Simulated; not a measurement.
# C3ONF7, r2SCAN: a self-consistent calculation at fixed positions

Program: an electronic-structure code (development build), plane waves with its own PAW datasets. The system is an isolated atom, molecule or cluster in a periodic box.

## Input

Lengths are in Å, energies in eV and positions fractional. Keys for the starting density, mixing and convergence are left out.

```yaml
crystal:
  lattice:
    - [15.165249, 0.0, 0.0]
    - [0.0, 16.864308, 0.0]
    - [0.0, 0.0, 14.800825]
  atoms:
    - { symbol: C, position: [0.466652713, 0.390212283, 0.478975518] }
    - { symbol: O, position: [0.437093897, 0.467009632, 0.456668836] }
    - { symbol: C, position: [0.440572981, 0.514277482, 0.538077631] }
    - { symbol: "N", position: [0.497707088, 0.570852636, 0.544008391] }
    - { symbol: C, position: [0.560759744, 0.592227617, 0.472647757] }
    - { symbol: F, position: [0.411550617, 0.356924705, 0.537738532] }
    - { symbol: F, position: [0.462457411, 0.347078836, 0.403087111] }
    - { symbol: F, position: [0.546201994, 0.390422784, 0.509630718] }
    - { symbol: F, position: [0.385964293, 0.497879389, 0.604532543] }
    - { symbol: F, position: [0.515991792, 0.607653225, 0.395467457] }
    - { symbol: F, position: [0.607954662, 0.652921164, 0.49884582] }
    - { symbol: F, position: [0.614035707, 0.528695722, 0.458929906] }
kpoints:
  mp_grid: { grid: [1, 1, 1], shift: [0.0, 0.0, 0.0] }
magnetization:
  spin_polarized: false
scf:
  occupations: { method: fermi_dirac }
  lower_state_search: "off"
hamiltonian:
  pseudopotentials: { kind: paw }
  xc: r2scan
basis:
  ecutwfc: 500
```

## Result

- Free energy: -7370.7849 eV per cell, -614.2321 eV per atom (its zero depends on the PAW datasets)
- Energy extrapolated to zero smearing: -7370.7849 eV per cell
- Valence electrons: 72
- k-points at the start of the run: 1
- Spin: not polarised

Electrons near each atom are the smooth valence density's integral over a sphere (radii in Å: C 1.06, O 0.95, N 1.02, F 0.96). The spheres may overlap, only waves up to 11 Å⁻¹ are summed, and the values aren't ionic charges.

| Atom | Electrons |
|---|---|
| C 1 | 6.19 |
| O 2 | 5.96 |
| C 3 | 5.27 |
| N 4 | 5.44 |
| C 5 | 5.80 |
| F 6 | 6.90 |
| F 7 | 6.89 |
| F 8 | 6.94 |
| F 9 | 6.86 |
| F 10 | 6.87 |
| F 11 | 6.91 |
| F 12 | 6.87 |

Long-wave Fourier components of the smooth valence density, as its integral over the cell times exp(-iG·r), in electrons:

| h k l | d, Å | Re | Im |
|---|---|---|---|
| 0 1 0 | 16.864 | -57.2 | -3.39 |
| 1 0 0 | 15.165 | -63.3 | -1.34 |
| 0 0 1 | 14.801 | -65.7 | -4.25 |
| 1 1 0 | 11.276 | 40.8 | 5.53 |
| 1 -1 0 | 11.276 | 59.4 | -2.03 |
| 0 1 1 | 11.124 | 52.5 | 5.32 |
| 0 1 -1 | 11.124 | 51.7 | 1.02 |
| 1 0 1 | 10.592 | 61.7 | 4.96 |
| 1 0 -1 | 10.592 | 53.7 | -4.64 |
| 1 1 1 | 8.970 | -41.0 | -6.04 |
| 1 1 -1 | 8.970 | -32.8 | -2.56 |
| 1 -1 1 | 8.970 | -58.1 | -0.77 |
| 1 -1 -1 | 8.970 | -50.6 | 6.55 |
| 0 2 0 | 8.432 | 23.5 | 2.55 |

This state isn't known to be the ground state.
